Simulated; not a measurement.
# Mn2Rh2Bi2BrDyO4, PBE: a self-consistent calculation at fixed positions

Program: an electronic-structure code (development build), plane waves with its own PAW datasets. The cell is a stack of two films. It was generated, and needn't be a real material.

## Input

Lengths are in Å, energies in eV and positions fractional. Keys for the starting density, mixing and convergence are left out.

```yaml
crystal:
  lattice:
    - [3.955725, 0.077608, 0.087463]
    - [-0.073902, -3.751954, 0.010409]
    - [0.320918, -0.040109, 14.260596]
  atoms:
    - { symbol: Mn, position: [0.277254, 0.591775, 0.203086] }
    - { symbol: Rh, position: [0.760133, 0.082935, 0.202777] }
    - { symbol: Rh, position: [0.282678, 0.082809, 0.078298] }
    - { symbol: Mn, position: [0.794851, 0.57313, 0.057185] }
    - { symbol: Bi, position: [0.721322, 0.220524, 0.37029] }
    - { symbol: Bi, position: [0.680091, 0.167643, 0.7008] }
    - { symbol: Br, position: [0.211867, 0.650092, 0.888288] }
    - { symbol: Dy, position: [0.253424, 0.652939, 0.550973] }
    - { symbol: O, position: [0.149301, 0.150364, 0.462805] }
    - { symbol: O, position: [0.69157, 0.738612, 0.447543] }
    - { symbol: O, position: [0.201485, 0.144354, 0.653226] }
    - { symbol: O, position: [0.699631, 0.684134, 0.627009] }
kpoints:
  mp_grid: { grid: [5, 5, 2], shift: [0.5, 0.0, 0.5] }
magnetization:
  spin_polarized: false
scf:
  occupations: { method: fermi_dirac }
  lower_state_search: "off"
hamiltonian:
  pseudopotentials: { kind: paw }
  xc: pbe
basis:
  ecutwfc: 420
```

## Result

- Free energy: -61048.4238 eV per cell, -5087.3686 eV per atom (its zero depends on the PAW datasets)
- Energy extrapolated to zero smearing: -61047.8489 eV per cell
- Valence electrons: 145
- k-points at the start of the run: 25
- Spin: not polarised

Electrons near each atom are the smooth valence density's integral over a sphere (radii in Å: Mn 1.40, Rh 1.40, Bi 1.40, Br 1.40, Dy 1.40, O 0.95). The spheres may overlap, only waves up to 11 Å⁻¹ are summed, and the values aren't ionic charges.

| Atom | Electrons |
|---|---|
| Mn 1 | 14.29 |
| Rh 2 | 16.35 |
| Rh 3 | 16.13 |
| Mn 4 | 14.11 |
| Bi 5 | 12.92 |
| Bi 6 | 13.01 |
| Br 7 | 5.97 |
| Dy 8 | 18.14 |
| O 9 | 5.65 |
| O 10 | 5.69 |
| O 11 | 5.79 |
| O 12 | 5.80 |

Long-wave Fourier components of the smooth valence density, as its integral over the cell times exp(-iG·r), in electrons:

| h k l | d, Å | Re | Im |
|---|---|---|---|
| 0 0 1 | 14.250 | -9.00 | -23.5 |
| 0 0 2 | 7.125 | 6.22 | -42.9 |
| 0 0 3 | 4.750 | -5.88 | -7.49 |
| 1 0 0 | 3.950 | -4.65 | 0.29 |
| 1 0 1 | 3.852 | 9.04 | -0.23 |
| 1 0 -1 | 3.764 | -3.11 | 1.60 |
| 0 1 0 | 3.750 | 1.03 | -1.94 |
| 0 1 1 | 3.632 | -4.25 | -5.10 |
| 0 1 -1 | 3.620 | 5.62 | 0.33 |
| 0 0 4 | 3.562 | -4.61 | 6.82 |
| 1 0 2 | 3.522 | -6.10 | -14.1 |
| 1 0 -2 | 3.391 | 17.5 | -18.6 |
| 0 1 2 | 3.328 | -5.07 | 17.7 |
| 0 1 -2 | 3.309 | -17.8 | 18.1 |

This state isn't known to be the ground state.
